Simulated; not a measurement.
# C3H7Br, a composed functional: a self-consistent calculation at fixed positions

Program: an electronic-structure code (development build), plane waves with its own PAW datasets. The system is an isolated atom, molecule or cluster in a periodic box.

## Input

Lengths are in Å, energies in eV and positions fractional. Keys for the starting density, mixing and convergence are left out.

```yaml
crystal:
  lattice:
    - [13.826942, 0.0, 0.0]
    - [0.0, 13.99409, 0.0]
    - [0.0, 0.0, 14.281453]
  atoms:
    - { symbol: C, position: [0.50126693, 0.5685119, 0.462362148] }
    - { symbol: C, position: [0.53914763, 0.475933937, 0.499207615] }
    - { symbol: C, position: [0.471412588, 0.437595382, 0.575344609] }
    - { symbol: H, position: [0.478402966, 0.613613027, 0.517786011] }
    - { symbol: Br, position: [0.391057841, 0.54605154, 0.378612326] }
    - { symbol: H, position: [0.557425982, 0.60322267, 0.421220585] }
    - { symbol: H, position: [0.608942159, 0.486141512, 0.530818887] }
    - { symbol: H, position: [0.544124124, 0.423999477, 0.447487353] }
    - { symbol: H, position: [0.451014308, 0.497222031, 0.621387674] }
    - { symbol: H, position: [0.407352363, 0.409375581, 0.544901047] }
    - { symbol: H, position: [0.509142155, 0.386386973, 0.617681594] }
kpoints:
  mp_grid: { grid: [1, 1, 1], shift: [0.0, 0.0, 0.0] }
magnetization:
  spin_polarized: false
scf:
  occupations: { method: fermi_dirac }
  lower_state_search: "off"
hamiltonian:
  pseudopotentials: { kind: paw }
  xc: { exchange: r2scan, correlation: pbesol }
basis:
  ecutwfc: 500
```

## Result

- Free energy: -3671.6779 eV per cell, -333.7889 eV per atom (its zero depends on the PAW datasets)
- Energy extrapolated to zero smearing: -3671.6779 eV per cell
- Valence electrons: 26
- k-points at the start of the run: 1
- Spin: not polarised

Electrons near each atom are the smooth valence density's integral over a sphere (radii in Å: C 1.06, H 0.66, Br 1.40). The spheres may overlap, only waves up to 11 Å⁻¹ are summed, and the values aren't ionic charges.

| Atom | Electrons |
|---|---|
| C 1 | 4.51 |
| C 2 | 4.80 |
| C 3 | 4.69 |
| H 4 | 0.93 |
| Br 5 | 6.21 |
| H 6 | 0.90 |
| H 7 | 0.91 |
| H 8 | 0.96 |
| H 9 | 0.88 |
| H 10 | 0.92 |
| H 11 | 0.91 |

Long-wave Fourier components of the smooth valence density, as its integral over the cell times exp(-iG·r), in electrons:

| h k l | d, Å | Re | Im |
|---|---|---|---|
| 0 0 1 | 14.281 | -22.1 | -2.77 |
| 0 1 0 | 13.994 | -23.4 | 0.97 |
| 1 0 0 | 13.827 | -23.0 | -3.78 |
| 0 1 1 | 9.995 | 22.9 | 1.92 |
| 0 1 -1 | 9.995 | 16.9 | -3.21 |
| 1 0 1 | 9.934 | 17.7 | 4.07 |
| 1 0 -1 | 9.934 | 21.9 | 0.66 |
| 1 1 0 | 9.836 | 21.5 | 2.78 |
| 1 -1 0 | 9.836 | 19.8 | 3.98 |
| 1 1 1 | 8.101 | -18.9 | -4.16 |
| 1 1 -1 | 8.101 | -17.7 | 0.83 |
| 1 -1 1 | 8.101 | -12.6 | -3.19 |
| 1 -1 -1 | 8.101 | -21.7 | -1.81 |
| 0 0 2 | 7.141 | 13.1 | 3.23 |

This state isn't known to be the ground state.
